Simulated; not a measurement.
# Sn2S2Ni3, PBE with spin-orbit coupling: a self-consistent calculation at fixed positions

Program: an electronic-structure code (development build), plane waves with its own PAW datasets. The cell is strained, with displaced atoms. It was generated, and needn't be a real material.

## Input

Lengths are in Å, energies in eV and positions fractional. Keys for the starting density, mixing and convergence are left out.

```yaml
crystal:
  lattice:
    - [2.736721, 1.652431, 4.45742]
    - [-2.891273, 1.601115, 4.571813]
    - [-0.121717, -3.214336, 4.500556]
  atoms:
    - { symbol: Sn, position: [0.497159, 0.491497, 0.510464] }
    - { symbol: S, position: [0.222765, 0.228044, 0.218914] }
    - { symbol: S, position: [0.773999, 0.77929, 0.778909] }
    - { symbol: Ni, position: [0.497588, 0.507274, 0.991801], spin: 2, spin_axis: [-0.022, -0.58106, 0.81357] }
    - { symbol: Ni, position: [0.985544, 0.501722, 0.49799], spin: 2, spin_axis: [-0.022, -0.58106, 0.81357] }
    - { symbol: Ni, position: [0.507295, 0.97592, 0.510995], spin: 2, spin_axis: [-0.022, -0.58106, 0.81357] }
    - { symbol: Sn, position: [0.998423, 0.994596, 0.006992] }
kpoints:
  mp_grid: { grid: [4, 4, 4], shift: [0.0, 0.0, 0.0] }
magnetization:
  noncollinear: true
  spin_orbit: true
scf:
  occupations: { method: fermi_dirac }
hamiltonian:
  pseudopotentials: { kind: paw_fr }
  xc: pbe
basis:
  ecutwfc: 420
```

## Result

- Free energy: -31379.4444 eV per cell, -4482.7778 eV per atom (its zero depends on the PAW datasets)
- Energy extrapolated to zero smearing: -31379.3746 eV per cell
- Valence electrons: 94
- k-points at the start of the run: 64
- Spin: spinor wavefunctions, with every site's spin moment under 0.01 μB

Electrons near each atom are the smooth valence density's integral over a sphere (radii in Å: Sn 1.40, S 1.32, Ni 1.38). The spheres may overlap, only waves up to 11 Å⁻¹ are summed, and the values aren't ionic charges.

| Atom | Electrons |
|---|---|
| Sn 1 | 12.14 |
| S 2 | 5.45 |
| S 3 | 5.54 |
| Ni 4 | 17.89 |
| Ni 5 | 17.79 |
| Ni 6 | 17.97 |
| Sn 7 | 12.11 |

Long-wave Fourier components of the smooth valence density, as its integral over the cell times exp(-iG·r), in electrons:

| h k l | d, Å | Re | Im |
|---|---|---|---|
| 0 1 0 | 4.600 | -14.6 | 3.05 |
| 1 0 0 | 4.562 | -14.5 | 1.85 |
| 0 0 1 | 4.548 | -14.2 | 1.94 |
| 1 1 1 | 4.507 | 43.1 | 2.34 |
| 0 1 1 | 4.031 | -2.33 | -1.43 |
| 1 1 0 | 3.948 | -2.35 | -2.06 |
| 1 0 1 | 3.858 | -2.36 | -5.21 |
| 1 0 -1 | 2.821 | 6.74 | 0.82 |
| 1 2 1 | 2.819 | 5.56 | 2.32 |
| 1 -1 0 | 2.812 | 6.97 | 1.76 |
| 0 1 -1 | 2.777 | 6.76 | -0.56 |
| 1 1 2 | 2.763 | 5.42 | -0.78 |
| 2 1 1 | 2.742 | 5.13 | 2.30 |
| 0 2 1 | 2.431 | -13.4 | -3.24 |

This state isn't known to be the ground state.
